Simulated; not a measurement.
# ZrGe6Cu6, r2SCAN: a self-consistent calculation at fixed positions

Program: an electronic-structure code (development build), plane waves with its own PAW datasets. The cell is a known structure type with other elements put in, at an estimated volume. It was generated, and needn't be a real material.

## Input

Lengths are in Å, energies in eV and positions fractional. Keys for the starting density, mixing and convergence are left out.

```yaml
crystal:
  lattice:
    - [5.143308, 0.0, 0.0]
    - [-2.571654, 4.454237, 0.0]
    - [0.0, 0.0, 8.203601]
  atoms:
    - { symbol: Zr, position: [0.0, 0.0, 0.0] }
    - { symbol: Ge, position: [0.3333, 0.6667, 0.5] }
    - { symbol: Ge, position: [0.6666, 0.3333, 0.5] }
    - { symbol: Ge, position: [0.3333, 0.6667, 0.0] }
    - { symbol: Ge, position: [0.6666, 0.3333, 0.0] }
    - { symbol: Ge, position: [0.0, 0.0, 0.341] }
    - { symbol: Ge, position: [0.0, 0.0, 0.659] }
    - { symbol: Cu, position: [0.5, 0.0, 0.248] }
    - { symbol: Cu, position: [0.5, 0.5, 0.248] }
    - { symbol: Cu, position: [0.0, 0.5, 0.248] }
    - { symbol: Cu, position: [0.0, 0.5, 0.752] }
    - { symbol: Cu, position: [0.5, 0.5, 0.752] }
    - { symbol: Cu, position: [0.5, 0.0, 0.752] }
kpoints:
  mp_grid: { grid: [4, 4, 3], shift: [0.0, 0.0, 0.0] }
magnetization:
  spin_polarized: false
scf:
  occupations: { method: fermi_dirac }
  lower_state_search: "off"
hamiltonian:
  pseudopotentials: { kind: paw }
  xc: r2scan
basis:
  ecutwfc: 500
```

## Result

- Free energy: -69800.1080 eV per cell, -5369.2391 eV per atom (its zero depends on the PAW datasets)
- Energy extrapolated to zero smearing: -69800.0393 eV per cell
- Valence electrons: 210
- k-points at the start of the run: 14
- Spin: not polarised

Electrons near each atom are the smooth valence density's integral over a sphere (radii in Å: Zr 1.40, Ge 1.40, Cu 1.40). The spheres may overlap, only waves up to 11 Å⁻¹ are summed, and the values aren't ionic charges.

| Atom | Electrons |
|---|---|
| Zr 1 | 10.08 |
| Ge 2 | 13.02 |
| Ge 3 | 13.02 |
| Ge 4 | 13.22 |
| Ge 5 | 13.22 |
| Ge 6 | 13.04 |
| Ge 7 | 13.04 |
| Cu 8 | 18.88 |
| Cu 9 | 18.88 |
| Cu 10 | 18.88 |
| Cu 11 | 18.88 |
| Cu 12 | 18.88 |
| Cu 13 | 18.88 |

Long-wave Fourier components of the smooth valence density, as its integral over the cell times exp(-iG·r), in electrons:

| h k l | d, Å | Re | Im |
|---|---|---|---|
| 0 0 1 | 8.204 | -2.06 | 0.00 |
| 0 1 0 | 4.454 | -25.0 | 0.00 |
| 1 0 0 | 4.454 | -25.0 | -0.01 |
| 1 -1 0 | 4.454 | -25.0 | -0.01 |
| 0 0 2 | 4.102 | -54.3 | 0.00 |
| 0 1 1 | 3.914 | -4.69 | 0.00 |
| 0 1 -1 | 3.914 | -4.69 | 0.00 |
| 1 0 1 | 3.914 | -4.69 | 0.00 |
| 1 0 -1 | 3.914 | -4.69 | 0.00 |
| 1 -1 1 | 3.914 | -4.69 | 0.00 |
| 1 -1 -1 | 3.914 | -4.69 | 0.00 |
| 0 1 2 | 3.017 | 7.69 | 0.00 |
| 0 1 -2 | 3.017 | 7.69 | 0.00 |
| 1 0 2 | 3.017 | 7.69 | -0.01 |

This state isn't known to be the ground state.
